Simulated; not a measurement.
# Cs4F7O2Te2, r2SCAN: a self-consistent calculation at fixed positions

Program: an electronic-structure code (development build), plane waves with its own PAW datasets. The cell is a crystal's, with a point defect. It was generated, and needn't be a real material.

## Input

Lengths are in Å, energies in eV and positions fractional. Keys for the starting density, mixing and convergence are left out.

```yaml
crystal:
  lattice:
    - [6.734373, 0.008221, -0.009288]
    - [3.358198, -7.365424, -0.001243]
    - [0.009948, 0.003332, -7.209371]
  atoms:
    - { symbol: Cs, position: [0.560493, 0.854606, 0.734138] }
    - { symbol: Cs, position: [0.428129, 0.140574, 0.253697] }
    - { symbol: F, position: [0.118581, 0.214955, 0.954177] }
    - { symbol: F, position: [0.321366, 0.789247, 0.044198] }
    - { symbol: F, position: [0.663174, 0.21905, 0.555692] }
    - { symbol: F, position: [0.878455, 0.799828, 0.037124] }
    - { symbol: F, position: [0.161823, 0.198094, 0.550753] }
    - { symbol: F, position: [0.670959, 0.207481, 0.954641] }
    - { symbol: F, position: [0.316683, 0.810154, 0.446708] }
    - { symbol: Cs, position: [0.250909, 0.516612, 0.75444] }
    - { symbol: Cs, position: [0.765832, 0.488766, 0.261022] }
    - { symbol: O, position: [0.777035, 0.450462, 0.747862] }
    - { symbol: O, position: [0.237071, 0.540133, 0.263636] }
    - { symbol: Te, position: [0.888497, 0.216365, 0.767738] }
    - { symbol: Te, position: [0.099237, 0.787433, 0.257515] }
kpoints:
  mp_grid: { grid: [3, 3, 3], shift: [0.0, 0.5, 0.0] }
magnetization:
  spin_polarized: false
scf:
  occupations: { method: fermi_dirac }
  lower_state_search: "off"
hamiltonian:
  pseudopotentials: { kind: paw }
  xc: r2scan
basis:
  ecutwfc: 500
```

## Result

- Free energy: -43547.1379 eV per cell, -2903.1425 eV per atom (its zero depends on the PAW datasets)
- Energy extrapolated to zero smearing: -43547.0713 eV per cell
- Valence electrons: 129
- k-points at the start of the run: 14
- Spin: not polarised

Electrons near each atom are the smooth valence density's integral over a sphere (radii in Å: Cs 1.40, F 0.96, O 0.95, Te 1.40). The spheres may overlap, only waves up to 11 Å⁻¹ are summed, and the values aren't ionic charges.

| Atom | Electrons |
|---|---|
| Cs 1 | 6.69 |
| Cs 2 | 6.71 |
| F 3 | 6.73 |
| F 4 | 6.70 |
| F 5 | 6.71 |
| F 6 | 6.70 |
| F 7 | 6.69 |
| F 8 | 6.74 |
| F 9 | 6.73 |
| Cs 10 | 6.68 |
| Cs 11 | 6.67 |
| O 12 | 5.82 |
| O 13 | 5.71 |
| Te 14 | 14.62 |
| Te 15 | 14.36 |

Long-wave Fourier components of the smooth valence density, as its integral over the cell times exp(-iG·r), in electrons:

| h k l | d, Å | Re | Im |
|---|---|---|---|
| 0 1 0 | 7.370 | 2.78 | -6.88 |
| 0 0 1 | 7.209 | 5.99 | 2.43 |
| 1 0 0 | 6.131 | 12.2 | -6.06 |
| 1 1 0 | 6.120 | 20.4 | -4.85 |
| 0 1 -1 | 5.156 | -28.8 | 4.12 |
| 0 1 1 | 5.151 | 31.9 | 3.83 |
| 1 0 1 | 4.677 | -15.4 | 6.54 |
| 1 1 1 | 4.670 | 19.2 | 4.45 |
| 1 0 -1 | 4.664 | 29.0 | 6.49 |
| 1 1 -1 | 4.661 | -19.7 | 4.96 |
| 1 -1 0 | 3.974 | -24.4 | -0.36 |
| 1 2 0 | 3.964 | -14.0 | 2.26 |
| 0 2 0 | 3.685 | -39.5 | -0.39 |
| 0 0 2 | 3.605 | -12.2 | 1.13 |

This state isn't known to be the ground state.
